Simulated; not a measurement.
# O10La3Re2, r2SCAN: a self-consistent calculation at fixed positions

Program: an electronic-structure code (development build), plane waves with its own PAW datasets. The cell is strained, with displaced atoms. It was generated, and needn't be a real material.

## Input

Lengths are in Å, energies in eV and positions fractional. Keys for the starting density, mixing and convergence are left out.

```yaml
crystal:
  lattice:
    - [3.882961, 4.01108, 0.027958]
    - [4.092415, -4.221466, -0.158639]
    - [3.191401, -0.2338, -6.434086]
  atoms:
    - { symbol: O, position: [0.677069, 0.678486, 0.528661] }
    - { symbol: O, position: [0.327999, 0.32749, 0.477791] }
    - { symbol: O, position: [0.890497, 0.90506, 0.701382] }
    - { symbol: O, position: [0.110966, 0.096979, 0.266199] }
    - { symbol: La, position: [0.239403, 0.732388, 0.520325] }
    - { symbol: La, position: [0.734718, 0.253682, 0.509535] }
    - { symbol: O, position: [0.409246, 0.874455, 0.784569] }
    - { symbol: O, position: [0.123794, 0.591564, 0.218806] }
    - { symbol: O, position: [0.593436, 0.135687, 0.213812] }
    - { symbol: O, position: [0.875929, 0.401232, 0.790334] }
    - { symbol: La, position: [0.015602, 0.013136, 0.976184] }
    - { symbol: Re, position: [0.632341, 0.646126, 0.818421] }
    - { symbol: Re, position: [0.356691, 0.388821, 0.16945] }
    - { symbol: O, position: [0.633501, 0.627142, 0.11285] }
    - { symbol: O, position: [0.332592, 0.359708, 0.914922] }
kpoints:
  mp_grid: { grid: [4, 4, 3], shift: [0.0, 0.0, 0.0] }
magnetization:
  spin_polarized: false
scf:
  occupations: { method: fermi_dirac }
  lower_state_search: "off"
hamiltonian:
  pseudopotentials: { kind: paw }
  xc: r2scan
basis:
  ecutwfc: 500
```

## Result

- Free energy: -46256.3836 eV per cell, -3083.7589 eV per atom (its zero depends on the PAW datasets)
- Energy extrapolated to zero smearing: -46256.3173 eV per cell
- Valence electrons: 123
- k-points at the start of the run: 26
- Spin: not polarised

Electrons near each atom are the smooth valence density's integral over a sphere (radii in Å: O 0.95, La 1.40, Re 1.40). The spheres may overlap, only waves up to 11 Å⁻¹ are summed, and the values aren't ionic charges.

| Atom | Electrons |
|---|---|
| O 1 | 5.72 |
| O 2 | 5.71 |
| O 3 | 5.87 |
| O 4 | 5.76 |
| La 5 | 8.09 |
| La 6 | 8.12 |
| O 7 | 5.78 |
| O 8 | 5.76 |
| O 9 | 5.64 |
| O 10 | 5.70 |
| La 11 | 8.05 |
| Re 12 | 14.62 |
| Re 13 | 14.69 |
| O 14 | 5.76 |
| O 15 | 5.76 |

Long-wave Fourier components of the smooth valence density, as the integral over the cell of the density times exp(-iG·r), in electrons:

| h k l | d, Å | Re | Im |
|---|---|---|---|
| 0 0 1 | 6.376 | 3.65 | 2.27 |
| 0 1 0 | 5.435 | -14.8 | 0.29 |
| 1 0 0 | 5.299 | -12.5 | -1.78 |
| 0 1 1 | 5.237 | -22.6 | 1.22 |
| 1 0 1 | 4.899 | -21.4 | -1.98 |
| 1 -1 0 | 4.109 | 25.3 | 3.15 |
| 1 1 1 | 3.960 | 19.7 | -3.42 |
| 1 0 -1 | 3.564 | 14.5 | -3.25 |
| 1 1 0 | 3.542 | 4.53 | 0.30 |
| 1 -1 -1 | 3.527 | 16.2 | 2.42 |
| 0 1 -1 | 3.526 | 13.4 | -4.07 |
| 1 -1 1 | 3.385 | 13.0 | 1.42 |
| 0 1 2 | 3.366 | 0.12 | -0.55 |
| 1 0 2 | 3.212 | -0.23 | -0.16 |

This state isn't known to be the ground state.
